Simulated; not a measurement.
# Zn18O18, r2SCAN +U: a self-consistent calculation at fixed positions

Program: an electronic-structure code (development build), plane waves with its own PAW datasets. The cell is a crystal's, with a point defect. It was generated, and needn't be a real material.

## Input

Lengths are in Å, energies in eV and positions fractional. Keys for the starting density, mixing and convergence are left out.

```yaml
crystal:
  lattice:
    - [9.88949145, 0.0, 0.0]
    - [-4.94474573, 8.56455083, 0.0]
    - [0.0, 0.0, 5.3238429]
  atoms:
    - { symbol: Zn, position: [0.111111111, 0.888888889, 0.0] }
    - { symbol: Zn, position: [0.111111111, 0.222222222, 0.0] }
    - { symbol: Zn, position: [0.121299382, 0.560649691, 0.005547514] }
    - { symbol: Zn, position: [0.444444444, 0.888888889, 0.0] }
    - { symbol: Zn, position: [0.444444444, 0.222222222, 0.0] }
    - { symbol: Zn, position: [0.444444444, 0.555555556, 0.0] }
    - { symbol: Zn, position: [0.777777778, 0.888888889, 0.0] }
    - { symbol: Zn, position: [0.772683642, 0.212033951, 0.005547514] }
    - { symbol: Zn, position: [0.772683642, 0.560649691, 0.005547514] }
    - { symbol: Zn, position: [0.222222222, 0.777777778, 0.5] }
    - { symbol: Zn, position: [0.222222222, 0.111111111, 0.5] }
    - { symbol: Zn, position: [0.222222222, 0.444444444, 0.5] }
    - { symbol: Zn, position: [0.555555556, 0.777777778, 0.5] }
    - { symbol: Zn, position: [0.555555556, 0.111111111, 0.5] }
    - { symbol: Zn, position: [0.555555556, 0.444444444, 0.5] }
    - { symbol: Zn, position: [0.888888889, 0.777777778, 0.5] }
    - { symbol: Zn, position: [0.888888889, 0.111111111, 0.5] }
    - { symbol: Zn, position: [0.888888889, 0.444444444, 0.482696587] }
    - { symbol: O, position: [0.111111111, 0.888888889, 0.379] }
    - { symbol: O, position: [0.111111111, 0.222222222, 0.379] }
    - { symbol: O, position: [0.111111111, 0.555555556, 0.379] }
    - { symbol: O, position: [0.444444444, 0.888888889, 0.379] }
    - { symbol: O, position: [0.444444444, 0.222222222, 0.379] }
    - { symbol: O, position: [0.444444444, 0.555555556, 0.379] }
    - { symbol: O, position: [0.777777778, 0.888888889, 0.379] }
    - { symbol: O, position: [0.777777778, 0.222222222, 0.379] }
    - { symbol: O, position: [0.777777778, 0.555555556, 0.379] }
    - { symbol: O, position: [0.222222222, 0.777777778, 0.879] }
    - { symbol: O, position: [0.222222222, 0.111111111, 0.879] }
    - { symbol: O, position: [0.222222222, 0.444444444, 0.879] }
    - { symbol: O, position: [0.555555556, 0.777777778, 0.879] }
    - { symbol: O, position: [0.555555556, 0.111111111, 0.879] }
    - { symbol: O, position: [0.555555556, 0.444444444, 0.879] }
    - { symbol: O, position: [0.888888889, 0.777777778, 0.879] }
    - { symbol: O, position: [0.888888889, 0.111111111, 0.879] }
    - { symbol: O, position: [0.888888889, 0.444444444, 0.879] }
kpoints:
  mp_grid: { grid: [2, 2, 4], shift: [0.0, 0.0, 0.5] }
magnetization:
  spin_polarized: true
  initial_magnetization: 1.0
scf:
  occupations: { method: fermi_dirac, width: 0.0603 }
hamiltonian:
  pseudopotentials: { kind: paw }
  xc: r2scan
  hubbard:
    projectors: all-electron-ortho-atomic
    sites: [{ species: O, l: p, u_eff: 5.37 }]
basis:
  ecutwfc: 500
total_charge: 1
```

## Result

- Free energy: -70088.2083 eV per cell, -1946.8947 eV per atom (its zero depends on the PAW datasets)
- Energy extrapolated to zero smearing: -70088.1568 eV per cell
- Valence electrons: 323
- k-points at the start of the run: 4
- Spin: collinear, with every site's spin moment under 0.01 μB

Electrons near each atom are the smooth valence density's integral over a sphere (radii in Å: Zn 1.40, O 0.95). The spheres may overlap, only waves up to 11 Å⁻¹ are summed, and the values aren't ionic charges.

| Atom | Electrons |
|---|---|
| Zn 1 | 11.49 |
| Zn 2 | 11.49 |
| Zn 3 | 11.52 |
| Zn 4 | 11.51 |
| Zn 5 | 11.49 |
| Zn 6 | 11.51 |
| Zn 7 | 11.51 |
| Zn 8 | 11.52 |
| Zn 9 | 11.52 |
| Zn 10 | 11.50 |
| Zn 11 | 11.49 |
| Zn 12 | 11.50 |
| Zn 13 | 11.49 |
| Zn 14 | 11.50 |
| Zn 15 | 11.50 |
| Zn 16 | 11.50 |
| Zn 17 | 11.50 |
| Zn 18 | 11.48 |
| O 19 | 5.77 |
| O 20 | 5.77 |
| O 21 | 5.78 |
| O 22 | 5.77 |
| O 23 | 5.77 |
| O 24 | 5.77 |
| O 25 | 5.77 |
| O 26 | 5.78 |
| O 27 | 5.78 |
| O 28 | 5.77 |
| O 29 | 5.77 |
| O 30 | 5.77 |
| O 31 | 5.77 |
| O 32 | 5.77 |
| O 33 | 5.77 |
| O 34 | 5.77 |
| O 35 | 5.77 |
| O 36 | 5.70 |

Long-wave Fourier components of the smooth valence density, as its integral over the cell times exp(-iG·r), in electrons:

| h k l | d, Å | Re | Im |
|---|---|---|---|
| 1 0 0 | 8.565 | -1.17 | -0.41 |
| 0 1 0 | 8.565 | 0.94 | 0.81 |
| 1 -1 0 | 8.565 | 0.94 | 0.81 |
| 0 0 1 | 5.324 | 0.06 | -2.17 |
| 2 -1 0 | 4.945 | 0.80 | 1.38 |
| 1 1 0 | 4.945 | 0.80 | 1.38 |
| 1 -2 0 | 4.945 | -1.60 | 0.00 |
| 0 1 1 | 4.521 | 0.34 | 2.23 |
| 0 1 -1 | 4.521 | 1.21 | -0.84 |
| 1 0 1 | 4.521 | 0.12 | -1.47 |
| 1 0 -1 | 4.521 | -2.10 | 0.82 |
| 1 -1 1 | 4.521 | 0.34 | 2.23 |
| 1 -1 -1 | 4.521 | 1.21 | -0.84 |
| 2 0 0 | 4.282 | -1.60 | -1.29 |

This state isn't known to be the ground state.
